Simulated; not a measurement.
# TiO3La, LDA: a self-consistent calculation at fixed positions

Program: an electronic-structure code (development build), plane waves with its own PAW datasets. The cell is a known structure type with other elements put in, at an estimated volume. It was generated, and needn't be a real material.

## Input

Lengths are in Å, energies in eV and positions fractional. Keys for the starting density, mixing and convergence are left out.

```yaml
crystal:
  lattice:
    - [4.09595888, 0.0, 0.0]
    - [0.0, 4.09595888, 0.0]
    - [0.0, 0.0, 4.09595888]
  atoms:
    - { symbol: Ti, position: [0.0, 0.0, 0.0], spin: -0.73 }
    - { symbol: O, position: [0.5, 0.0, 0.0], spin: 0.6 }
    - { symbol: O, position: [0.0, 0.5, 0.0], spin: 0.6 }
    - { symbol: O, position: [0.0, 0.0, 0.5], spin: 0.6 }
    - { symbol: La, position: [0.5, 0.5, 0.5], spin: 0.6 }
kpoints:
  mp_grid: { grid: [5, 5, 5], shift: [0.0, 0.0, 0.0] }
magnetization:
  spin_polarized: true
scf:
  occupations: { method: gaussian, width: 0.0476 }
  lower_state_search: "off"
hamiltonian:
  pseudopotentials: { kind: paw }
  xc: lda
basis:
  ecutwfc: 420
```

## Result

- Free energy: -10200.4389 eV per cell, -2040.0878 eV per atom (its zero depends on the PAW datasets)
- Valence electrons: 41
- Spin: collinear
- Total spin moment of the cell: about -0.7 μB

Electrons near each atom are the smooth valence density's integral over a sphere (radii in Å: Ti 1.40, O 0.95, La 1.40). The spheres may overlap, only waves up to 11 Å⁻¹ are summed, and the values aren't ionic charges. The spin moments are the program's own, from other spheres that don't overlap.

| Atom | Electrons | Spin moment, μB |
|---|---|---|
| Ti 1 | 11.54 | -0.35 |
| O 2 | 5.62 | 0.00 |
| O 3 | 5.62 | 0.00 |
| O 4 | 5.62 | 0.00 |
| La 5 | 8.04 | -0.10 |

Long-wave Fourier components of the smooth valence density, as its integral over the cell times exp(-iG·r), in electrons:

| h k l | d, Å | Re | Im |
|---|---|---|---|
| 0 0 1 | 4.096 | 8.02 | 0.00 |
| 0 1 0 | 4.096 | 8.02 | 0.00 |
| 1 0 0 | 4.096 | 8.02 | 0.00 |
| 0 1 1 | 2.896 | 6.40 | 0.00 |
| 0 1 -1 | 2.896 | 6.40 | 0.00 |
| 1 0 1 | 2.896 | 6.40 | 0.00 |
| 1 0 -1 | 2.896 | 6.40 | 0.00 |
| 1 1 0 | 2.896 | 6.40 | 0.00 |
| 1 -1 0 | 2.896 | 6.40 | 0.00 |
| 1 1 1 | 2.365 | -7.68 | 0.00 |
| 1 1 -1 | 2.365 | -7.68 | 0.00 |
| 1 -1 1 | 2.365 | -7.68 | 0.00 |
| 1 -1 -1 | 2.365 | -7.68 | 0.00 |
| 0 0 2 | 2.048 | 15.8 | 0.00 |

This state isn't known to be the ground state.
